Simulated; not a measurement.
# Pb8Mg8Ba4, BLYP: a self-consistent calculation at fixed positions

Program: an electronic-structure code (development build), plane waves with its own PAW datasets. The cell is disordered. It was generated, and needn't be a real material.

## Input

Lengths are in Å, energies in eV and positions fractional. Keys for the starting density, mixing and convergence are left out.

```yaml
crystal:
  lattice:
    - [8.272279, 0.61852, 0.517895]
    - [-4.627566, 8.145326, -0.719486]
    - [1.432917, -1.042879, 9.442139]
  atoms:
    - { symbol: Pb, position: [0.163199, 0.345739, 0.132806] }
    - { symbol: Pb, position: [0.601345, 0.489186, 0.341495] }
    - { symbol: Pb, position: [0.550581, 0.431571, 0.026384] }
    - { symbol: Pb, position: [0.127467, 0.984763, 0.722395] }
    - { symbol: Mg, position: [0.220845, 0.667376, 0.886028] }
    - { symbol: Mg, position: [0.911508, 0.421338, 0.377638] }
    - { symbol: Mg, position: [0.155171, 0.642001, 0.59274] }
    - { symbol: Mg, position: [0.149735, 0.794308, 0.338246] }
    - { symbol: Mg, position: [0.160215, 0.362023, 0.680752] }
    - { symbol: Mg, position: [0.845855, 0.696579, 0.568475] }
    - { symbol: Mg, position: [0.043721, 0.075004, 0.451422] }
    - { symbol: Mg, position: [0.839374, 0.471719, 0.781247] }
    - { symbol: Ba, position: [0.534725, 0.806439, 0.113626] }
    - { symbol: Ba, position: [0.784108, 0.115774, 0.862201] }
    - { symbol: Ba, position: [0.58775, 0.864608, 0.50859] }
    - { symbol: Ba, position: [0.053251, 0.939381, 0.082726] }
    - { symbol: Pb, position: [0.916759, 0.486189, 0.08556] }
    - { symbol: Pb, position: [0.434859, 0.129542, 0.339237] }
    - { symbol: Pb, position: [0.525381, 0.5621, 0.776171] }
    - { symbol: Pb, position: [0.51432, 0.208661, 0.655089] }
kpoints:
  mp_grid: { grid: [3, 2, 2], shift: [0.0, 0.5, 0.5] }
magnetization:
  spin_polarized: false
scf:
  occupations: { method: fermi_dirac }
  lower_state_search: "off"
hamiltonian:
  pseudopotentials: { kind: paw }
  xc: blyp
basis:
  ecutwfc: 420
```

## Result

- Free energy: -134763.3332 eV per cell, -6738.1667 eV per atom (its zero depends on the PAW datasets)
- Energy extrapolated to zero smearing: -134763.1219 eV per cell
- Valence electrons: 232
- k-points at the start of the run: 6
- Spin: not polarised

Electrons near each atom are the smooth valence density's integral over a sphere (radii in Å: Pb 1.40, Mg 1.40, Ba 1.40). The spheres may overlap, only waves up to 11 Å⁻¹ are summed, and the values aren't ionic charges.

| Atom | Electrons |
|---|---|
| Pb 1 | 12.08 |
| Pb 2 | 12.10 |
| Pb 3 | 12.17 |
| Pb 4 | 12.10 |
| Mg 5 | 8.95 |
| Mg 6 | 8.87 |
| Mg 7 | 8.97 |
| Mg 8 | 8.90 |
| Mg 9 | 8.88 |
| Mg 10 | 8.98 |
| Mg 11 | 8.89 |
| Mg 12 | 8.94 |
| Ba 13 | 7.42 |
| Ba 14 | 7.40 |
| Ba 15 | 7.41 |
| Ba 16 | 7.39 |
| Pb 17 | 12.19 |
| Pb 18 | 12.12 |
| Pb 19 | 12.17 |
| Pb 20 | 12.10 |

Long-wave Fourier components of the smooth valence density, as its integral over the cell times exp(-iG·r), in electrons:

| h k l | d, Å | Re | Im |
|---|---|---|---|
| 0 0 1 | 9.262 | -10.1 | 8.95 |
| 0 1 0 | 8.348 | -35.0 | -5.75 |
| 1 0 0 | 7.456 | 6.83 | -7.12 |
| 1 -1 0 | 7.173 | 1.62 | -30.7 |
| 0 1 -1 | 6.829 | -16.3 | -2.76 |
| 1 -1 1 | 6.549 | -4.90 | 20.8 |
| 1 0 1 | 6.151 | -0.77 | 2.71 |
| 0 1 1 | 5.719 | -25.2 | -5.91 |
| 1 0 -1 | 5.517 | -2.36 | 0.96 |
| 1 -1 -1 | 5.072 | 5.40 | 13.2 |
| 1 1 0 | 4.701 | 6.97 | -12.0 |
| 0 0 2 | 4.631 | -9.69 | -8.04 |
| 1 -2 1 | 4.522 | 6.25 | 14.0 |
| 1 -2 0 | 4.491 | 13.8 | 8.05 |

This state isn't known to be the ground state.
